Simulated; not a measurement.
# P4Li4S16Zn4Se, PBE: a self-consistent calculation at fixed positions

Program: an electronic-structure code (development build), plane waves with its own PAW datasets. The cell is a crystal's, with a point defect. It was generated, and needn't be a real material.

## Input

Lengths are in Å, energies in eV and positions fractional. Keys for the starting density, mixing and convergence are left out.

```yaml
crystal:
  lattice:
    - [-2.960229, 8.601071, 4.840313]
    - [9.03136, -2.81577, 4.838324]
    - [2.907483, 2.763023, -4.673429]
  atoms:
    - { symbol: P, position: [0.366562, 0.116657, 0.976863] }
    - { symbol: P, position: [0.358043, 0.630106, 0.510089] }
    - { symbol: P, position: [0.877064, 0.12096, 0.515404] }
    - { symbol: P, position: [0.872229, 0.621793, 0.990683] }
    - { symbol: Li, position: [0.247447, 0.246021, 0.488188] }
    - { symbol: Li, position: [0.261146, 0.757138, 0.007762] }
    - { symbol: Li, position: [0.755093, 0.267574, 0.997028] }
    - { symbol: Li, position: [0.745701, 0.762073, 0.472781] }
    - { symbol: S, position: [0.196663, 0.468137, 0.386342] }
    - { symbol: S, position: [0.202354, 0.961861, 0.901378] }
    - { symbol: S, position: [0.725561, 0.464351, 0.925679] }
    - { symbol: S, position: [0.720493, 0.960015, 0.419426] }
    - { symbol: S, position: [0.042516, 0.073356, 0.371787] }
    - { symbol: S, position: [0.023591, 0.574804, 0.870332] }
    - { symbol: S, position: [0.535637, 0.069834, 0.891642] }
    - { symbol: S, position: [0.535796, 0.577889, 0.398188] }
    - { symbol: S, position: [0.430653, 0.152952, 0.329537] }
    - { symbol: S, position: [0.434494, 0.671363, 0.818325] }
    - { symbol: S, position: [0.933365, 0.164654, 0.847388] }
    - { symbol: S, position: [0.930569, 0.679579, 0.324826] }
    - { symbol: S, position: [0.309636, 0.263616, 0.873459] }
    - { symbol: S, position: [0.331979, 0.80418, 0.378017] }
    - { symbol: S, position: [0.822697, 0.283442, 0.400587] }
    - { symbol: S, position: [0.825454, 0.79152, 0.880332] }
    - { symbol: Zn, position: [0.013031, 0.00848, 0.003063] }
    - { symbol: Zn, position: [0.011872, 0.491195, 0.510628] }
    - { symbol: Zn, position: [0.505857, 0.004499, 0.517558] }
    - { symbol: Zn, position: [0.509345, 0.51237, 0.999055] }
    - { symbol: Se, position: [0.239524, 0.992869, 0.345681] }
kpoints:
  mp_grid: { grid: [2, 2, 3], shift: [0.5, 0.5, 0.0] }
magnetization:
  spin_polarized: false
scf:
  occupations: { method: methfessel_paxton, width: 0.0795 }
  lower_state_search: "off"
hamiltonian:
  pseudopotentials: { kind: paw }
  xc: pbe
total_charge: -1
basis:
  ecutwfc: 420
```

## Result

- Free energy: -37026.0280 eV per cell, -1276.7596 eV per atom (its zero depends on the PAW datasets)
- Energy extrapolated to zero smearing: -37026.0252 eV per cell
- Valence electrons: 193
- k-points at the start of the run: 6
- Spin: not polarised

Electrons near each atom are the smooth valence density's integral over a sphere (radii in Å: P 1.39, Li 1.40, S 1.32, Zn 1.40, Se 1.40). The spheres may overlap, only waves up to 11 Å⁻¹ are summed, and the values aren't ionic charges.

| Atom | Electrons |
|---|---|
| P 1 | 5.74 |
| P 2 | 5.41 |
| P 3 | 5.44 |
| P 4 | 5.78 |
| Li 5 | 2.78 |
| Li 6 | 2.76 |
| Li 7 | 2.78 |
| Li 8 | 2.89 |
| S 9 | 5.48 |
| S 10 | 5.58 |
| S 11 | 5.62 |
| S 12 | 5.51 |
| S 13 | 5.54 |
| S 14 | 5.60 |
| S 15 | 5.50 |
| S 16 | 5.34 |
| S 17 | 5.56 |
| S 18 | 5.60 |
| S 19 | 5.52 |
| S 20 | 5.40 |
| S 21 | 5.58 |
| S 22 | 5.53 |
| S 23 | 5.43 |
| S 24 | 5.38 |
| Zn 25 | 11.48 |
| Zn 26 | 11.33 |
| Zn 27 | 11.40 |
| Zn 28 | 11.09 |
| Se 29 | 15.29 |

Long-wave Fourier components of the smooth valence density, as its integral over the cell times exp(-iG·r), in electrons:

| h k l | d, Å | Re | Im |
|---|---|---|---|
| 0 1 0 | 10.236 | 18.6 | 1.24 |
| 1 0 0 | 9.877 | 3.21 | -15.8 |
| 1 -1 0 | 8.269 | -0.28 | -14.4 |
| 1 1 0 | 6.329 | -0.51 | -19.6 |
| 0 0 1 | 6.087 | -8.20 | -9.46 |
| 1 0 -1 | 5.535 | 12.4 | 9.91 |
| 0 1 -1 | 5.469 | -9.18 | 11.0 |
| 1 -2 0 | 5.124 | 1.92 | -17.3 |
| 0 2 0 | 5.118 | 47.7 | -27.6 |
| 0 1 1 | 5.024 | -6.64 | -11.0 |
| 1 -1 -1 | 4.993 | 43.9 | -18.8 |
| 2 -1 0 | 4.987 | -12.2 | -0.42 |
| 2 0 0 | 4.939 | 18.0 | 17.9 |
| 1 0 1 | 4.889 | -10.8 | 6.54 |

This state isn't known to be the ground state.
